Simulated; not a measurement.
# AgSe2K2, r2SCAN with spin-orbit coupling: a self-consistent calculation at fixed positions

Program: an electronic-structure code (development build), plane waves with its own PAW datasets. The cell is a crystal's, with a point defect. It was generated, and needn't be a real material.

## Input

Lengths are in Å, energies in eV and positions fractional. Keys for the starting density, mixing and convergence are left out.

```yaml
crystal:
  lattice:
    - [4.569393, -0.071662, 0.178512]
    - [-0.071662, 4.607191, -0.033228]
    - [0.299759, -0.055797, 7.689596]
  atoms:
    - { symbol: Ag, position: [0.473813, 0.441894, 0.037691] }
    - { symbol: Se, position: [0.937792, 0.484906, 0.213812] }
    - { symbol: Se, position: [0.549381, 0.02677, 0.789892] }
    - { symbol: K, position: [0.963457, 0.528868, 0.689878] }
    - { symbol: K, position: [0.49262, 0.996346, 0.408207] }
kpoints:
  mp_grid: { grid: [4, 4, 3], shift: [0.5, 0.0, 0.0] }
magnetization:
  noncollinear: true
  spin_orbit: true
scf:
  occupations: { method: fermi_dirac, width: 0.1171 }
hamiltonian:
  pseudopotentials: { kind: paw_fr }
  xc: r2scan
basis:
  ecutwfc: 500
```

## Result

- Free energy: -21633.1172 eV per cell, -4326.6234 eV per atom (its zero depends on the PAW datasets)
- Energy extrapolated to zero smearing: -21633.0141 eV per cell
- Valence electrons: 69
- k-points at the start of the run: 24
- Spin: spinor wavefunctions, with every site's spin moment under 0.01 μB

Electrons near each atom are the smooth valence density's integral over a sphere (radii in Å: Ag 1.40, Se 1.40, K 1.40). The spheres may overlap, only waves up to 11 Å⁻¹ are summed, and the values aren't ionic charges.

| Atom | Electrons |
|---|---|
| Ag 1 | 17.93 |
| Se 2 | 14.92 |
| Se 3 | 14.96 |
| K 4 | 7.87 |
| K 5 | 7.85 |

Long-wave Fourier components of the smooth valence density, as its integral over the cell times exp(-iG·r), in electrons:

| h k l | d, Å | Re | Im |
|---|---|---|---|
| 0 0 1 | 7.672 | 14.8 | -1.15 |
| 0 1 0 | 4.605 | -14.6 | -7.81 |
| 1 0 0 | 4.557 | -16.0 | 7.94 |
| 1 0 1 | 4.059 | -12.8 | -11.6 |
| 0 1 -1 | 3.971 | -14.8 | -25.2 |
| 0 1 1 | 3.927 | -17.3 | 12.3 |
| 0 0 2 | 3.836 | -11.4 | -4.77 |
| 1 0 -1 | 3.791 | -10.3 | 10.1 |
| 1 -1 0 | 3.290 | -19.8 | -6.73 |
| 1 1 0 | 3.191 | -19.3 | 5.97 |
| 1 -1 1 | 3.097 | 9.97 | -6.87 |
| 1 0 2 | 3.054 | -16.6 | -21.3 |
| 1 1 1 | 2.995 | 3.91 | 2.20 |
| 0 1 -2 | 2.966 | -3.39 | -25.1 |

This state isn't known to be the ground state.
